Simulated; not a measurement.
# HoGa3Si2Mo2PrC, a composed functional: a self-consistent calculation at fixed positions

Program: an electronic-structure code (development build), plane waves with its own PAW datasets. The cell is a stack of two films. It was generated, and needn't be a real material.

## Input

Lengths are in Å, energies in eV and positions fractional. Keys for the starting density, mixing and convergence are left out.

```yaml
crystal:
  lattice:
    - [4.255765, -0.042566, 0.035064]
    - [0.042566, -4.200542, -0.046901]
    - [0.087097, 0.116499, 10.315123]
  atoms:
    - { symbol: Ho, position: [0.212504, 0.355479, 0.101515] }
    - { symbol: Ga, position: [0.224852, 0.890924, 0.311799] }
    - { symbol: Ga, position: [0.699082, 0.890505, 0.099456] }
    - { symbol: Ga, position: [0.692784, 0.364082, 0.30589] }
    - { symbol: Si, position: [0.558962, 0.856164, 0.654097] }
    - { symbol: Si, position: [0.557468, 0.905149, 0.887303] }
    - { symbol: Mo, position: [0.602842, 0.381816, 0.518567] }
    - { symbol: Mo, position: [0.074493, 0.864038, 0.523405] }
    - { symbol: Pr, position: [0.052069, 0.45533, 0.781671] }
    - { symbol: C, position: [0.090129, 0.363355, 0.526169] }
kpoints:
  mp_grid: { grid: [4, 4, 2], shift: [0.5, 0.5, 0.0] }
magnetization:
  spin_polarized: false
scf:
  occupations: { method: methfessel_paxton, width: 0.0983 }
hamiltonian:
  pseudopotentials: { kind: paw }
  xc: { exchange: r2scan, correlation: pbe }
basis:
  ecutwfc: 500
```

## Result

- Free energy: -41104.8223 eV per cell, -4110.4822 eV per atom (its zero depends on the PAW datasets)
- Energy extrapolated to zero smearing: -41104.8120 eV per cell
- Valence electrons: 113
- k-points at the start of the run: 16
- Spin: not polarised

Electrons near each atom are the smooth valence density's integral over a sphere (radii in Å: Ho 1.40, Ga 1.40, Si 1.40, Mo 1.40, Pr 1.40, C 1.06). The spheres may overlap, only waves up to 11 Å⁻¹ are summed, and the values aren't ionic charges.

| Atom | Electrons |
|---|---|
| Ho 1 | 18.95 |
| Ga 2 | 12.23 |
| Ga 3 | 12.18 |
| Ga 4 | 12.29 |
| Si 5 | 3.80 |
| Si 6 | 3.43 |
| Mo 7 | 13.07 |
| Mo 8 | 13.07 |
| Pr 9 | 10.42 |
| C 10 | 3.96 |

Long-wave Fourier components of the smooth valence density, as its integral over the cell times exp(-iG·r), in electrons:

| h k l | d, Å | Re | Im |
|---|---|---|---|
| 0 0 1 | 10.312 | -9.80 | -21.4 |
| 0 0 2 | 5.156 | 7.75 | -15.6 |
| 1 0 0 | 4.255 | 5.61 | -7.52 |
| 0 1 0 | 4.199 | -8.06 | -8.18 |
| 1 0 1 | 3.957 | -3.58 | 2.67 |
| 0 1 -1 | 3.920 | 4.62 | 1.83 |
| 1 0 -1 | 3.910 | 0.82 | -10.8 |
| 0 1 1 | 3.858 | -4.83 | -8.63 |
| 0 0 3 | 3.437 | -12.2 | -10.3 |
| 1 0 2 | 3.309 | -4.66 | -0.13 |
| 0 1 -2 | 3.293 | 6.32 | -1.09 |
| 1 0 -2 | 3.255 | 2.43 | 1.15 |
| 0 1 2 | 3.220 | -1.43 | 0.84 |
| 1 1 0 | 3.020 | 0.43 | 3.60 |

This state isn't known to be the ground state.
